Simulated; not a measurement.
# TiO2Ni, LDA: a self-consistent calculation at fixed positions

Program: an electronic-structure code (development build), plane waves with its own PAW datasets. The cell is a known structure type with other elements put in, at an estimated volume. It was generated, and needn't be a real material.

## Input

Lengths are in Å, energies in eV and positions fractional. Keys for the starting density, mixing and convergence are left out.

```yaml
crystal:
  lattice:
    - [1.54484482, 2.67574533, 0.0]
    - [-1.54484482, 2.67574533, 0.0]
    - [-1.54484482, 0.89191207, 5.82606811]
  atoms:
    - { symbol: Ti, position: [0.5, 0.0, 0.5], spin: 1, spin_axis: [1.0, 0.0, 0.0] }
    - { symbol: O, position: [0.104, 0.792, 0.312] }
    - { symbol: O, position: [0.896, 0.208, 0.688] }
    - { symbol: Ni, position: [0.0, 0.0, 0.0], spin: 2, spin_axis: [1.0, 0.0, 0.0] }
kpoints:
  mp_grid: { grid: [7, 7, 3], shift: [0.0, 0.0, 0.5] }
magnetization:
  noncollinear: true
  spin_orbit: false
  spin_spiral: { q: [-0.234, -0.166, 0.247] }
scf:
  occupations: { method: fermi_dirac }
hamiltonian:
  pseudopotentials: { kind: paw }
  xc: lda
basis:
  ecutwfc: 420
```

## Result

- Free energy: -9336.8261 eV per cell, -2334.2065 eV per atom (its zero depends on the PAW datasets)
- Energy extrapolated to zero smearing: -9336.7719 eV per cell
- Valence electrons: 42
- k-points at the start of the run: 74
- Spin: spinor wavefunctions, with every site's spin moment under 0.01 μB

Electrons near each atom are the smooth valence density's integral over a sphere (radii in Å: Ti 1.40, O 0.95, Ni 1.38). The spheres may overlap, only waves up to 11 Å⁻¹ are summed, and the values aren't ionic charges.

| Atom | Electrons |
|---|---|
| Ti 1 | 11.25 |
| O 2 | 5.70 |
| O 3 | 5.70 |
| Ni 4 | 17.98 |

Long-wave Fourier components of the smooth valence density, as its integral over the cell times exp(-iG·r), in electrons:

| h k l | d, Å | Re | Im |
|---|---|---|---|
| 0 0 1 | 5.826 | 2.20 | 0.00 |
| 0 0 2 | 2.913 | 14.4 | 0.00 |
| 0 1 1 | 2.645 | 12.6 | 0.00 |
| 1 0 0 | 2.645 | 12.6 | 0.00 |
| 1 1 0 | 2.645 | 12.6 | 0.00 |
| 0 1 0 | 2.558 | 20.8 | 0.00 |
| 1 1 1 | 2.558 | 20.8 | 0.00 |
| 1 0 -1 | 2.558 | 20.8 | 0.00 |
| 0 1 2 | 2.282 | 11.1 | 0.00 |
| 1 0 1 | 2.282 | 11.1 | 0.00 |
| 1 1 -1 | 2.282 | 11.1 | 0.00 |
| 0 1 -1 | 2.125 | -0.61 | 0.00 |
| 1 0 -2 | 2.125 | -0.61 | 0.00 |
| 1 1 2 | 2.125 | -0.61 | 0.00 |

This state isn't known to be the ground state.
